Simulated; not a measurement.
# O6La2Al2, LDA with spin-orbit coupling: a self-consistent calculation at fixed positions

Program: an electronic-structure code (development build), plane waves with its own PAW datasets. The cell is a known structure type with other elements put in, at an estimated volume. It was generated, and needn't be a real material.

## Input

Lengths are in Å, energies in eV and positions fractional. Keys for the starting density, mixing and convergence are left out.

```yaml
crystal:
  lattice:
    - [2.713035, 1.566376, 4.402493]
    - [-2.713035, 1.566376, 4.402493]
    - [0.0, -3.132742, 4.402493]
  atoms:
    - { symbol: O, position: [0.7943, 0.7057, 0.25] }
    - { symbol: O, position: [0.25, 0.7943, 0.7057] }
    - { symbol: O, position: [0.7057, 0.25, 0.7943] }
    - { symbol: O, position: [0.2057, 0.2943, 0.75] }
    - { symbol: O, position: [0.75, 0.2057, 0.2943] }
    - { symbol: O, position: [0.2943, 0.75, 0.2057] }
    - { symbol: La, position: [0.25, 0.25, 0.25] }
    - { symbol: La, position: [0.75, 0.75, 0.75] }
    - { symbol: Al, position: [0.0, 0.0, 0.0] }
    - { symbol: Al, position: [0.5, 0.5, 0.5] }
kpoints:
  mp_grid: { grid: [4, 4, 4], shift: [0.0, 0.0, 0.0] }
magnetization:
  noncollinear: true
  spin_orbit: true
scf:
  occupations: { method: fermi_dirac }
hamiltonian:
  pseudopotentials: { kind: paw_fr }
  xc: lda
basis:
  ecutwfc: 420
```

## Result

- Free energy: -16539.2563 eV per cell, -1653.9256 eV per atom (its zero depends on the PAW datasets)
- Energy extrapolated to zero smearing: -16539.2563 eV per cell
- Valence electrons: 64
- k-points at the start of the run: 13
- Spin: spinor wavefunctions, with every site's spin moment under 0.01 μB

Electrons near each atom are the smooth valence density's integral over a sphere (radii in Å: O 0.95, La 1.40, Al 1.40). The spheres may overlap, only waves up to 11 Å⁻¹ are summed, and the values aren't ionic charges.

| Atom | Electrons |
|---|---|
| O 1 | 5.75 |
| O 2 | 5.75 |
| O 3 | 5.75 |
| O 4 | 5.75 |
| O 5 | 5.75 |
| O 6 | 5.75 |
| La 7 | 8.20 |
| La 8 | 8.20 |
| Al 9 | 3.68 |
| Al 10 | 3.68 |

Long-wave Fourier components of the smooth valence density, as its integral over the cell times exp(-iG·r), in electrons:

| h k l | d, Å | Re | Im |
|---|---|---|---|
| 0 1 1 | 3.829 | 0.06 | 0.00 |
| 1 0 1 | 3.829 | 0.06 | 0.00 |
| 1 1 0 | 3.829 | 0.06 | 0.00 |
| 1 -1 0 | 2.713 | -1.85 | 0.00 |
| 0 1 -1 | 2.713 | -1.85 | 0.00 |
| 1 0 -1 | 2.713 | -1.85 | 0.00 |
| 1 1 2 | 2.702 | -0.59 | 0.00 |
| 1 2 1 | 2.702 | -0.59 | 0.00 |
| 2 1 1 | 2.702 | -0.59 | 0.00 |
| 0 1 2 | 2.310 | 7.87 | 0.00 |
| 0 2 1 | 2.310 | -7.87 | 0.00 |
| 1 0 2 | 2.310 | -7.87 | 0.00 |
| 2 0 1 | 2.310 | 7.87 | 0.00 |
| 1 2 0 | 2.310 | 7.87 | 0.00 |

This state isn't known to be the ground state.
